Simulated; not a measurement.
# VPr, PBE: a self-consistent calculation at fixed positions

Program: an electronic-structure code (development build), plane waves with its own PAW datasets. The cell is a known structure type with other elements put in, at an estimated volume. It was generated, and needn't be a real material.

## Input

Lengths are in Å, energies in eV and positions fractional. Keys for the starting density, mixing and convergence are left out.

```yaml
crystal:
  lattice:
    - [3.6621392, 0.0, 0.0]
    - [0.0, 3.6621392, 0.0]
    - [0.0, 0.0, 3.6621392]
  atoms:
    - { symbol: V, position: [0.5, 0.5, 0.5], spin: 2.0 }
    - { symbol: Pr, position: [0.0, 0.0, 0.0], spin: -2.0 }
kpoints:
  mp_grid: { grid: [5, 5, 5], shift: [0.5, 0.5, 0.5] }
magnetization:
  spin_polarized: true
scf:
  occupations: { method: fermi_dirac }
hamiltonian:
  pseudopotentials: { kind: paw }
  xc: pbe
basis:
  ecutwfc: 420
```

## Result

- Free energy: -9846.0428 eV per cell, -4923.0214 eV per atom (its zero depends on the PAW datasets)
- Energy extrapolated to zero smearing: -9845.9325 eV per cell
- Valence electrons: 26
- k-points at the start of the run: 63 (the crystal's symmetry wasn't imposed)
- Spin: collinear
- Total spin moment of the cell: about -4.8 μB

Electrons near each atom are the smooth valence density's integral over a sphere (radii in Å: V 1.40, Pr 1.40). The spheres may overlap, only waves up to 11 Å⁻¹ are summed, and the values aren't ionic charges. The spin moments are the program's own, from other spheres that don't overlap.

| Atom | Electrons | Spin moment, μB |
|---|---|---|
| V 1 | 11.87 | -2.22 |
| Pr 2 | 10.53 | -2.10 |

Long-wave Fourier components of the smooth valence density, as its integral over the cell times exp(-iG·r), in electrons:

| h k l | d, Å | Re | Im |
|---|---|---|---|
| 0 0 1 | 3.662 | -2.30 | 0.00 |
| 0 1 0 | 3.662 | -2.30 | 0.00 |
| 1 0 0 | 3.662 | -2.30 | 0.00 |
| 0 1 1 | 2.590 | 11.8 | 0.00 |
| 0 1 -1 | 2.590 | 11.8 | 0.00 |
| 1 0 1 | 2.590 | 11.8 | 0.00 |
| 1 0 -1 | 2.590 | 11.8 | 0.00 |
| 1 1 0 | 2.590 | 11.8 | 0.00 |
| 1 -1 0 | 2.590 | 11.8 | 0.00 |
| 1 1 1 | 2.114 | -3.18 | 0.00 |
| 1 1 -1 | 2.114 | -3.18 | 0.00 |
| 1 -1 1 | 2.114 | -3.18 | 0.00 |
| 1 -1 -1 | 2.114 | -3.18 | 0.00 |
| 0 0 2 | 1.831 | 6.98 | 0.00 |

This state isn't known to be the ground state. An open f shell has many self-consistent states, and a run often ends in a higher one.
